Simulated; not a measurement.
# La3Tl, r2SCAN: a self-consistent calculation at fixed positions

Program: an electronic-structure code (development build), plane waves with its own PAW datasets. The cell matches entry 1538087 of the Crystallography Open Database, at 0.974 times its volume per atom.

## Input

Lengths are in Å, energies in eV and positions fractional. Keys for the starting density, mixing and convergence are left out.

```yaml
crystal:
  lattice:
    - [5.084326, 0.0, 0.0]
    - [0.0, 5.084326, 0.0]
    - [0.0, 0.0, 5.084326]
  atoms:
    - { symbol: La, position: [0.0, 0.5, 0.5] }
    - { symbol: La, position: [0.5, 0.0, 0.5] }
    - { symbol: La, position: [0.5, 0.5, 0.0] }
    - { symbol: Tl, position: [0.0, 0.0, 0.0] }
kpoints:
  mp_grid: { grid: [4, 4, 4], shift: [0.5, 0.5, 0.5] }
magnetization:
  spin_polarized: false
scf:
  occupations: { method: fermi_dirac }
hamiltonian:
  pseudopotentials: { kind: paw }
  xc: r2scan
basis:
  ecutwfc: 500
```

## Result

- Free energy: -30254.0099 eV per cell, -7563.5025 eV per atom (its zero depends on the PAW datasets)
- Energy extrapolated to zero smearing: -30253.9286 eV per cell
- Valence electrons: 46
- k-points at the start of the run: 4
- Spin: not polarised

Electrons near each atom are the smooth valence density's integral over a sphere (radii in Å: La 1.40, Tl 1.40). The spheres may overlap, only waves up to 11 Å⁻¹ are summed, and the values aren't ionic charges.

| Atom | Electrons |
|---|---|
| La 1 | 8.27 |
| La 2 | 8.27 |
| La 3 | 8.27 |
| Tl 4 | 11.39 |

Long-wave Fourier components of the smooth valence density, as its integral over the cell times exp(-iG·r), in electrons:

| h k l | d, Å | Re | Im |
|---|---|---|---|
| 0 0 1 | 5.084 | 2.90 | 0.00 |
| 0 1 0 | 5.084 | 2.90 | 0.00 |
| 1 0 0 | 5.084 | 2.90 | 0.00 |
| 0 1 1 | 3.595 | 3.18 | 0.00 |
| 0 1 -1 | 3.595 | 3.18 | 0.00 |
| 1 0 1 | 3.595 | 3.18 | 0.00 |
| 1 0 -1 | 3.595 | 3.18 | 0.00 |
| 1 1 0 | 3.595 | 3.18 | 0.00 |
| 1 -1 0 | 3.595 | 3.18 | 0.00 |
| 1 1 1 | 2.935 | 18.1 | 0.00 |
| 1 1 -1 | 2.935 | 18.1 | 0.00 |
| 1 -1 1 | 2.935 | 18.1 | 0.00 |
| 1 -1 -1 | 2.935 | 18.1 | 0.00 |
| 0 0 2 | 2.542 | 14.1 | 0.00 |

This state isn't known to be the ground state.
